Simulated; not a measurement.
# Pb2Ti2O6, PBE +U: a self-consistent calculation at fixed positions

Program: an electronic-structure code (development build), plane waves with its own PAW datasets. The cell is strained, with displaced atoms. It was generated, and needn't be a real material.

## Input

Lengths are in Å, energies in eV and positions fractional. Keys for the starting density, mixing and convergence are left out.

```yaml
crystal:
  lattice:
    - [3.943669, 0.000322, -4.158992]
    - [-0.001199, 3.934155, -0.001442]
    - [3.9385, -0.00272, 4.154089]
  atoms:
    - { symbol: Pb, position: [0.992829, 0.028282, 0.005483] }
    - { symbol: Pb, position: [0.49588, 0.993722, 0.49478] }
    - { symbol: Ti, position: [0.469476, 0.502893, 0.028499] }
    - { symbol: Ti, position: [0.985938, 0.499112, 0.515749] }
    - { symbol: O, position: [0.192959, 0.509126, 0.296412] }
    - { symbol: O, position: [0.693629, 0.493296, 0.804398] }
    - { symbol: O, position: [0.435222, 0.004112, 0.060936] }
    - { symbol: O, position: [0.933528, 0.990166, 0.542161] }
    - { symbol: O, position: [0.187686, 0.496759, 0.809788] }
    - { symbol: O, position: [0.70023, 0.506128, 0.297896] }
kpoints:
  mp_grid: { grid: [3, 5, 3], shift: [0.0, 0.0, 0.5] }
magnetization:
  spin_polarized: false
scf:
  occupations: { method: methfessel_paxton, width: 0.0338 }
hamiltonian:
  pseudopotentials: { kind: paw }
  xc: pbe
  hubbard:
    projectors: all-electron-ortho-atomic
    sites: [{ species: Ti, l: d, u_eff: 6.27 }]
basis:
  ecutwfc: 420
```

## Result

- Free energy: -32214.2650 eV per cell, -3221.4265 eV per atom (its zero depends on the PAW datasets)
- Energy extrapolated to zero smearing: -32214.2650 eV per cell
- Valence electrons: 88
- k-points at the start of the run: 23
- Spin: not polarised

Electrons near each atom are the smooth valence density's integral over a sphere (radii in Å: Pb 1.40, Ti 1.40, O 0.95). The spheres may overlap, only waves up to 11 Å⁻¹ are summed, and the values aren't ionic charges.

| Atom | Electrons |
|---|---|
| Pb 1 | 11.82 |
| Pb 2 | 11.83 |
| Ti 3 | 11.62 |
| Ti 4 | 11.76 |
| O 5 | 5.74 |
| O 6 | 5.67 |
| O 7 | 5.73 |
| O 8 | 5.72 |
| O 9 | 5.73 |
| O 10 | 5.72 |

Eigenvalues of the Hubbard occupation matrices (for one spin):

- Ti 3 3d: 0.13 0.16 0.16 0.28 0.29
- Ti 4 3d: 0.12 0.17 0.17 0.28 0.29

Long-wave Fourier components of the smooth valence density, as the integral over the cell of the density times exp(-iG·r), in electrons:

| h k l | d, Å | Re | Im |
|---|---|---|---|
| 1 0 0 | 5.723 | 0.55 | -0.55 |
| 0 0 1 | 5.716 | 0.35 | -2.38 |
| 1 0 -1 | 4.157 | -4.95 | -11.1 |
| 1 0 1 | 3.941 | -8.41 | -0.54 |
| 0 1 0 | 3.934 | -8.61 | -0.80 |
| 0 1 -1 | 3.242 | -1.36 | -1.88 |
| 1 1 0 | 3.242 | -0.52 | -0.62 |
| 1 -1 0 | 3.242 | -0.73 | 2.21 |
| 0 1 1 | 3.239 | -0.19 | -2.47 |
| 2 0 0 | 2.862 | 19.8 | -0.20 |
| 1 1 -1 | 2.858 | 20.7 | -2.71 |
| 0 0 2 | 2.858 | 20.2 | 1.67 |
| 1 -1 -1 | 2.856 | 20.2 | -0.34 |
| 1 -1 1 | 2.785 | 18.3 | 1.12 |

This state isn't known to be the ground state.
